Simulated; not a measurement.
# ThSe, PBE: a self-consistent calculation at fixed positions

Program: an electronic-structure code (development build), plane waves with its own PAW datasets. The cell is a known structure type with other elements put in, at an estimated volume. It was generated, and needn't be a real material.

## Input

Lengths are in Å, energies in eV and positions fractional. Keys for the starting density, mixing and convergence are left out.

```yaml
crystal:
  lattice:
    - [0.0, 3.07329, 3.07329]
    - [3.07329, 0.0, 3.07329]
    - [3.07329, 3.07329, 0.0]
  atoms:
    - { symbol: Th, position: [0.0, 0.0, 0.0] }
    - { symbol: Se, position: [0.5, 0.5, 0.5] }
kpoints:
  mp_grid: { grid: [5, 5, 5], shift: [0.0, 0.0, 0.0] }
magnetization:
  spin_polarized: false
scf:
  occupations: { method: fermi_dirac }
  lower_state_search: "off"
hamiltonian:
  pseudopotentials: { kind: paw }
  xc: pbe
basis:
  ecutwfc: 420
```

## Result

- Free energy: -18705.6805 eV per cell, -9352.8403 eV per atom (its zero depends on the PAW datasets)
- Energy extrapolated to zero smearing: -18705.6423 eV per cell
- Valence electrons: 28
- k-points at the start of the run: 10
- Spin: not polarised

Electrons near each atom are the smooth valence density's integral over a sphere (radii in Å: Th 1.40, Se 1.40). The spheres may overlap, only waves up to 11 Å⁻¹ are summed, and the values aren't ionic charges.

| Atom | Electrons |
|---|---|
| Th 1 | 8.47 |
| Se 2 | 15.14 |

Long-wave Fourier components of the smooth valence density, as its integral over the cell times exp(-iG·r), in electrons:

| h k l | d, Å | Re | Im |
|---|---|---|---|
| 0 0 1 | 3.549 | -6.89 | 0.00 |
| 0 1 0 | 3.549 | -6.89 | 0.00 |
| 1 0 0 | 3.549 | -6.89 | 0.00 |
| 1 1 1 | 3.549 | -6.89 | 0.00 |
| 0 1 1 | 3.073 | 15.0 | 0.00 |
| 1 0 1 | 3.073 | 15.0 | 0.00 |
| 1 1 0 | 3.073 | 15.0 | 0.00 |
| 1 2 1 | 2.173 | 10.0 | 0.00 |
| 2 1 1 | 2.173 | 10.0 | 0.00 |
| 0 1 -1 | 2.173 | 10.0 | 0.00 |
| 1 0 -1 | 2.173 | 10.0 | 0.00 |
| 1 1 2 | 2.173 | 10.0 | 0.00 |
| 1 -1 0 | 2.173 | 10.0 | 0.00 |
| 0 1 2 | 1.853 | -6.45 | 0.00 |

This state isn't known to be the ground state.
